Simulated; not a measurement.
# NaBiCs2Cl6, PBE: a self-consistent calculation at fixed positions

Program: an electronic-structure code (development build), plane waves with its own PAW datasets. The cell matches entry 4002957 of the Crystallography Open Database, at 1.047 times its volume per atom.

## Input

Lengths are in Å, energies in eV and positions fractional. Keys for the starting density, mixing and convergence are left out.

```yaml
crystal:
  lattice:
    - [0.0, 5.504936, 5.504936]
    - [5.504936, 0.0, 5.504936]
    - [5.504936, 5.504936, 0.0]
  atoms:
    - { symbol: Na, position: [0.0, 0.0, 0.0] }
    - { symbol: Bi, position: [0.5, 0.5, 0.5] }
    - { symbol: Cs, position: [0.25, 0.25, 0.25] }
    - { symbol: Cs, position: [0.75, 0.75, 0.75] }
    - { symbol: Cl, position: [0.7477, 0.2523, 0.2523] }
    - { symbol: Cl, position: [0.2523, 0.7477, 0.2523] }
    - { symbol: Cl, position: [0.2523, 0.7477, 0.7477] }
    - { symbol: Cl, position: [0.7477, 0.2523, 0.7477] }
    - { symbol: Cl, position: [0.2523, 0.2523, 0.7477] }
    - { symbol: Cl, position: [0.7477, 0.7477, 0.2523] }
kpoints:
  mp_grid: { grid: [3, 3, 3], shift: [0.0, 0.0, 0.0] }
magnetization:
  spin_polarized: false
scf:
  occupations: { method: fermi_dirac }
  lower_state_search: "off"
hamiltonian:
  pseudopotentials: { kind: paw }
  xc: pbe
basis:
  ecutwfc: 420
```

## Result

- Free energy: -31717.7668 eV per cell, -3171.7767 eV per atom (its zero depends on the PAW datasets)
- Energy extrapolated to zero smearing: -31717.7668 eV per cell
- Valence electrons: 84
- k-points at the start of the run: 4
- Spin: not polarised

Electrons near each atom are the smooth valence density's integral over a sphere (radii in Å: Na 1.40, Bi 1.40, Cs 1.40, Cl 1.28). The spheres may overlap, only waves up to 11 Å⁻¹ are summed, and the values aren't ionic charges.

| Atom | Electrons |
|---|---|
| Na 1 | 8.25 |
| Bi 2 | 12.54 |
| Cs 3 | 6.67 |
| Cs 4 | 6.67 |
| Cl 5 | 6.20 |
| Cl 6 | 6.20 |
| Cl 7 | 6.20 |
| Cl 8 | 6.20 |
| Cl 9 | 6.20 |
| Cl 10 | 6.20 |

Long-wave Fourier components of the smooth valence density, as its integral over the cell times exp(-iG·r), in electrons:

| h k l | d, Å | Re | Im |
|---|---|---|---|
| 0 0 1 | 6.357 | -4.85 | 0.00 |
| 0 1 0 | 6.357 | -4.85 | 0.00 |
| 1 0 0 | 6.357 | -4.85 | 0.00 |
| 1 1 1 | 6.357 | -4.85 | 0.00 |
| 0 1 1 | 5.505 | 18.9 | 0.00 |
| 1 0 1 | 5.505 | 18.9 | 0.00 |
| 1 1 0 | 5.505 | 18.9 | 0.00 |
| 1 2 1 | 3.893 | 16.5 | 0.00 |
| 2 1 1 | 3.893 | 16.5 | 0.00 |
| 0 1 -1 | 3.893 | 16.5 | 0.00 |
| 1 0 -1 | 3.893 | 16.5 | 0.00 |
| 1 1 2 | 3.893 | 16.5 | 0.00 |
| 1 -1 0 | 3.893 | 16.5 | 0.00 |
| 0 1 2 | 3.320 | -1.58 | 0.00 |

This state isn't known to be the ground state.
